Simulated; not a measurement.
# AuTb2Si4Al6, PBE: a self-consistent calculation at fixed positions

Program: an electronic-structure code (development build), plane waves with its own PAW datasets. The cell is strained, with displaced atoms. It was generated, and needn't be a real material.

## Input

Lengths are in Å, energies in eV and positions fractional. Keys for the starting density, mixing and convergence are left out.

```yaml
crystal:
  lattice:
    - [2.135006, 3.613835, -0.072827]
    - [-2.105259, 3.59666, 0.060408]
    - [-0.545505, -2.432319, 16.687344]
  atoms:
    - { symbol: Au, position: [0.026039, 0.989828, 0.994747] }
    - { symbol: Tb, position: [0.400485, 0.444144, 0.301342] }
    - { symbol: Tb, position: [0.553105, 0.581097, 0.702306] }
    - { symbol: Si, position: [0.179259, 0.11818, 0.402429] }
    - { symbol: Si, position: [0.861114, 0.861673, 0.591673] }
    - { symbol: Al, position: [0.644288, 0.671967, 0.052623] }
    - { symbol: Al, position: [0.287611, 0.312487, 0.932655] }
    - { symbol: Al, position: [0.811672, 0.796089, 0.449065] }
    - { symbol: Al, position: [0.201728, 0.215937, 0.56457] }
    - { symbol: Si, position: [0.777254, 0.674006, 0.192993] }
    - { symbol: Si, position: [0.274754, 0.261659, 0.795234] }
    - { symbol: Al, position: [0.072139, 0.052876, 0.158449] }
    - { symbol: Al, position: [0.892895, 0.930159, 0.837321] }
kpoints:
  mp_grid: { grid: [5, 5, 1], shift: [0.0, 0.0, 0.0] }
magnetization:
  spin_polarized: false
scf:
  occupations: { method: fermi_dirac }
  lower_state_search: "off"
hamiltonian:
  pseudopotentials: { kind: paw }
  xc: pbe
basis:
  ecutwfc: 420
```

## Result

- Free energy: -38798.4570 eV per cell, -2984.4967 eV per atom (its zero depends on the PAW datasets)
- Energy extrapolated to zero smearing: -38797.5881 eV per cell
- Valence electrons: 91
- k-points at the start of the run: 13
- Spin: not polarised

Electrons near each atom are the smooth valence density's integral over a sphere (radii in Å: Au 1.40, Tb 1.40, Si 1.40, Al 1.40). The spheres may overlap, only waves up to 11 Å⁻¹ are summed, and the values aren't ionic charges.

| Atom | Electrons |
|---|---|
| Au 1 | 18.18 |
| Tb 2 | 16.92 |
| Tb 3 | 16.95 |
| Si 4 | 3.46 |
| Si 5 | 3.59 |
| Al 6 | 2.33 |
| Al 7 | 2.31 |
| Al 8 | 2.22 |
| Al 9 | 2.20 |
| Si 10 | 3.62 |
| Si 11 | 3.67 |
| Al 12 | 2.20 |
| Al 13 | 2.26 |

Long-wave Fourier components of the smooth valence density, as its integral over the cell times exp(-iG·r), in electrons:

| h k l | d, Å | Re | Im |
|---|---|---|---|
| 0 0 1 | 16.658 | 6.32 | 1.23 |
| 0 0 2 | 8.329 | -8.66 | 1.48 |
| 0 0 3 | 5.553 | 34.7 | 0.56 |
| 0 0 4 | 4.165 | 20.6 | 1.34 |
| 1 0 -1 | 3.655 | 27.9 | 0.93 |
| 0 1 0 | 3.643 | -7.68 | 2.81 |
| 1 0 0 | 3.639 | -6.61 | -5.97 |
| 1 1 -1 | 3.597 | -6.65 | -3.87 |
| 0 1 -1 | 3.573 | 26.2 | -1.39 |
| 1 1 0 | 3.567 | 23.7 | -0.34 |
| 0 1 1 | 3.544 | 9.96 | 1.95 |
| 1 0 -2 | 3.504 | 20.6 | -0.33 |
| 1 1 -2 | 3.467 | 12.3 | -1.91 |
| 1 0 1 | 3.463 | 8.68 | -2.49 |

This state isn't known to be the ground state.
